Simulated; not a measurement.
# B2Na2P4K4, a composed functional: a self-consistent calculation at fixed positions

Program: an electronic-structure code (development build), plane waves with its own PAW datasets. The cell is a known structure type with other elements put in, at an estimated volume, with no exact symmetry. It was generated, and needn't be a real material.

## Input

Lengths are in Å, energies in eV and positions fractional. Keys for the starting density, mixing and convergence are left out.

```yaml
crystal:
  lattice:
    - [-0.04058043, 5.12472545, -0.03640225]
    - [6.34406602, -2.61330539, -0.00016846]
    - [-0.05416406, 2.6383402, -10.5002226]
  atoms:
    - { symbol: B, position: [0.504097, 0.999611, 0.998117] }
    - { symbol: Na, position: [0.298915, 0.458266, 0.86357] }
    - { symbol: Na, position: [0.707772, 0.540096, 0.130674] }
    - { symbol: P, position: [0.450944, 0.301688, 0.376285] }
    - { symbol: P, position: [0.529291, 0.689985, 0.628966] }
    - { symbol: K, position: [0.02705, 0.847721, 0.814226] }
    - { symbol: K, position: [0.975552, 0.157501, 0.179038] }
    - { symbol: B, position: [0.486987, 0.49426, 0.500739] }
    - { symbol: P, position: [0.341557, 0.757827, 0.097151] }
    - { symbol: P, position: [0.658745, 0.241364, 0.9121] }
    - { symbol: K, position: [0.181136, 0.766065, 0.407506] }
    - { symbol: K, position: [0.844125, 0.243205, 0.589272] }
kpoints:
  mp_grid: { grid: [4, 3, 2], shift: [0.0, 0.5, 0.5] }
magnetization:
  spin_polarized: false
scf:
  occupations: { method: fermi_dirac }
  lower_state_search: "off"
hamiltonian:
  pseudopotentials: { kind: paw }
  xc: { exchange: b88, correlation: pbe }
basis:
  ecutwfc: 420
```

## Result

- Free energy: -12498.8079 eV per cell, -1041.5673 eV per atom (its zero depends on the PAW datasets)
- Energy extrapolated to zero smearing: -12498.8078 eV per cell
- Valence electrons: 80
- k-points at the start of the run: 12
- Spin: not polarised

Electrons near each atom are the smooth valence density's integral over a sphere (radii in Å: B 1.15, Na 1.40, P 1.39, K 1.40). The spheres may overlap, only waves up to 11 Å⁻¹ are summed, and the values aren't ionic charges.

| Atom | Electrons |
|---|---|
| B 1 | 2.94 |
| Na 2 | 8.27 |
| Na 3 | 8.27 |
| P 4 | 4.67 |
| P 5 | 4.63 |
| K 6 | 7.82 |
| K 7 | 7.82 |
| B 8 | 2.98 |
| P 9 | 4.60 |
| P 10 | 4.70 |
| K 11 | 7.83 |
| K 12 | 7.84 |

Long-wave Fourier components of the smooth valence density, as its integral over the cell times exp(-iG·r), in electrons:

| h k l | d, Å | Re | Im |
|---|---|---|---|
| 0 0 1 | 10.481 | 5.56 | 0.13 |
| 0 1 0 | 6.323 | -8.68 | -0.39 |
| 0 1 -1 | 5.415 | 0.24 | 0.25 |
| 0 1 1 | 5.414 | -1.90 | -0.39 |
| 0 0 2 | 5.241 | 2.45 | -0.51 |
| 1 -1 1 | 4.670 | 0.08 | 0.13 |
| 1 -1 0 | 4.643 | 0.19 | 0.74 |
| 1 0 1 | 4.620 | 0.71 | 1.43 |
| 1 0 0 | 4.594 | 0.73 | -1.08 |
| 0 1 -2 | 4.035 | 1.54 | -1.50 |
| 0 1 2 | 4.035 | -6.69 | -0.37 |
| 1 -1 2 | 3.968 | -0.87 | 0.12 |
| 1 0 2 | 3.937 | 12.3 | -0.48 |
| 1 -1 -1 | 3.918 | 10.4 | -1.35 |

This state isn't known to be the ground state.
